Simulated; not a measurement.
# Cs2Lu2Cd2Te6, PBE: a self-consistent calculation at fixed positions

Program: an electronic-structure code (development build), plane waves with its own PAW datasets. The cell is a known structure type with other elements put in, then strained and with its atoms displaced. It was generated, and needn't be a real material.

## Input

Lengths are in Å, energies in eV and positions fractional. Keys for the starting density, mixing and convergence are left out.

```yaml
crystal:
  lattice:
    - [4.342274, -0.013943, 0.016566]
    - [2.1974, -8.191241, 0.009141]
    - [-0.043454, 0.001195, -11.615032]
  atoms:
    - { symbol: Cs, position: [0.250755, 0.488925, 0.752891] }
    - { symbol: Cs, position: [0.752997, 0.503857, 0.255652] }
    - { symbol: Lu, position: [0.01637, 0.996409, 0.501259] }
    - { symbol: Lu, position: [0.999004, 0.998388, 0.003399] }
    - { symbol: Cd, position: [0.4554, 0.080421, 0.249952] }
    - { symbol: Cd, position: [0.546127, 0.918218, 0.749697] }
    - { symbol: Te, position: [0.067178, 0.868344, 0.248857] }
    - { symbol: Te, position: [0.938012, 0.12389, 0.750361] }
    - { symbol: Te, position: [0.380832, 0.245741, 0.456254] }
    - { symbol: Te, position: [0.628813, 0.74979, 0.960811] }
    - { symbol: Te, position: [0.623882, 0.756559, 0.538908] }
    - { symbol: Te, position: [0.371136, 0.243494, 0.041415] }
kpoints:
  mp_grid: { grid: [4, 3, 2], shift: [0.0, 0.0, 0.5] }
magnetization:
  spin_polarized: false
scf:
  occupations: { method: fermi_dirac }
  lower_state_search: "off"
hamiltonian:
  pseudopotentials: { kind: paw }
  xc: pbe
basis:
  ecutwfc: 420
```

## Result

- Free energy: -99207.0540 eV per cell, -8267.2545 eV per atom (its zero depends on the PAW datasets)
- Energy extrapolated to zero smearing: -99207.0539 eV per cell
- Valence electrons: 204
- k-points at the start of the run: 12
- Spin: not polarised

Electrons near each atom are the smooth valence density's integral over a sphere (radii in Å: Cs 1.40, Lu 1.40, Cd 1.40, Te 1.40). The spheres may overlap, only waves up to 11 Å⁻¹ are summed, and the values aren't ionic charges.

| Atom | Electrons |
|---|---|
| Cs 1 | 6.70 |
| Cs 2 | 6.70 |
| Lu 3 | 22.80 |
| Lu 4 | 22.80 |
| Cd 5 | 18.84 |
| Cd 6 | 18.84 |
| Te 7 | 14.26 |
| Te 8 | 14.27 |
| Te 9 | 14.22 |
| Te 10 | 14.21 |
| Te 11 | 14.24 |
| Te 12 | 14.23 |

Long-wave Fourier components of the smooth valence density, as its integral over the cell times exp(-iG·r), in electrons:

| h k l | d, Å | Re | Im |
|---|---|---|---|
| 0 0 1 | 11.615 | 0.03 | -0.99 |
| 0 1 0 | 8.184 | 86.5 | 1.07 |
| 0 1 -1 | 6.691 | 10.9 | -0.31 |
| 0 1 1 | 6.690 | -11.4 | -0.27 |
| 0 0 2 | 5.807 | 16.4 | -0.42 |
| 0 1 -2 | 4.737 | 6.59 | 3.24 |
| 0 1 2 | 4.736 | 7.59 | -1.36 |
| 1 1 0 | 4.204 | -4.54 | -1.10 |
| 1 0 0 | 4.190 | -2.59 | -1.89 |
| 0 2 0 | 4.092 | 17.8 | 1.18 |
| 1 1 -1 | 3.962 | -15.2 | 1.45 |
| 1 0 -1 | 3.951 | 17.9 | 1.35 |
| 1 1 1 | 3.943 | 14.5 | 1.56 |
| 1 0 1 | 3.933 | -16.1 | 1.81 |

This state isn't known to be the ground state.
